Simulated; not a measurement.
# Dy2Cd4, PBE +U: a self-consistent calculation at fixed positions

Program: an electronic-structure code (development build), plane waves with its own PAW datasets. The cell is a known structure type with other elements put in, at an estimated volume. It was generated, and needn't be a real material.

## Input

Lengths are in Å, energies in eV and positions fractional. Keys for the starting density, mixing and convergence are left out.

```yaml
crystal:
  lattice:
    - [2.49056778, 4.31378945, 0.0]
    - [-2.49056778, 4.31378945, 0.0]
    - [0.0, 0.0, 6.91896537]
  atoms:
    - { symbol: Dy, position: [0.0, 0.0, 0.0], spin: 5.0 }
    - { symbol: Dy, position: [0.0, 0.0, 0.5], spin: 5.0 }
    - { symbol: Cd, position: [0.3333, 0.3334, 0.215] }
    - { symbol: Cd, position: [0.3333, 0.3334, 0.715] }
    - { symbol: Cd, position: [0.6667, 0.6666, 0.285] }
    - { symbol: Cd, position: [0.6667, 0.6666, 0.785] }
kpoints:
  mp_grid: { grid: [4, 4, 3], shift: [0.0, 0.0, 0.0] }
magnetization:
  spin_polarized: true
scf:
  occupations: { method: gaussian, width: 0.0219 }
hamiltonian:
  pseudopotentials: { kind: paw }
  xc: pbe
  hubbard:
    projectors: all-electron-ortho-atomic
    sites: [{ species: Dy, l: f, u_eff: 3.11 }]
basis:
  ecutwfc: 420
```

## Result

- Free energy: -54229.3018 eV per cell, -9038.2170 eV per atom (its zero depends on the PAW datasets)
- Energy extrapolated to zero smearing: -54229.2997 eV per cell
- Valence electrons: 120
- k-points at the start of the run: 26 (the crystal's symmetry wasn't imposed)
- Spin: collinear
- Total spin moment of the cell: about 10.0 μB

Electrons near each atom are the smooth valence density's integral over a sphere (radii in Å: Dy 1.40, Cd 1.40). The spheres may overlap, only waves up to 11 Å⁻¹ are summed, and the values aren't ionic charges. The spin moments are the program's own, from other spheres that don't overlap.

| Atom | Electrons | Spin moment, μB |
|---|---|---|
| Dy 1 | 17.74 | 4.83 |
| Dy 2 | 17.74 | 4.83 |
| Cd 3 | 18.81 | 0.01 |
| Cd 4 | 18.81 | 0.01 |
| Cd 5 | 18.81 | 0.01 |
| Cd 6 | 18.81 | 0.01 |

Long-wave Fourier components of the smooth valence density, as the integral over the cell of the density times exp(-iG·r), in electrons:

| h k l | d, Å | Re | Im |
|---|---|---|---|
| 0 1 0 | 4.314 | -1.74 | 0.00 |
| 1 0 0 | 4.314 | -1.70 | 0.00 |
| 1 1 0 | 4.314 | -1.69 | 0.00 |
| 0 0 2 | 3.459 | -25.8 | 0.00 |
| 0 1 2 | 2.699 | 27.3 | 0.00 |
| 0 1 -2 | 2.699 | 64.0 | 0.00 |
| 1 0 2 | 2.699 | 27.3 | 0.00 |
| 1 0 -2 | 2.699 | 64.0 | 0.00 |
| 1 1 2 | 2.699 | 64.0 | 0.00 |
| 1 1 -2 | 2.699 | 27.3 | 0.00 |
| 1 -1 0 | 2.491 | 67.9 | 0.00 |
| 1 2 0 | 2.491 | 67.9 | 0.00 |
| 2 1 0 | 2.491 | 67.9 | 0.00 |
| 0 2 0 | 2.157 | -1.16 | 0.00 |

This state isn't known to be the ground state. An open f shell has many self-consistent states, and a run often ends in a higher one.
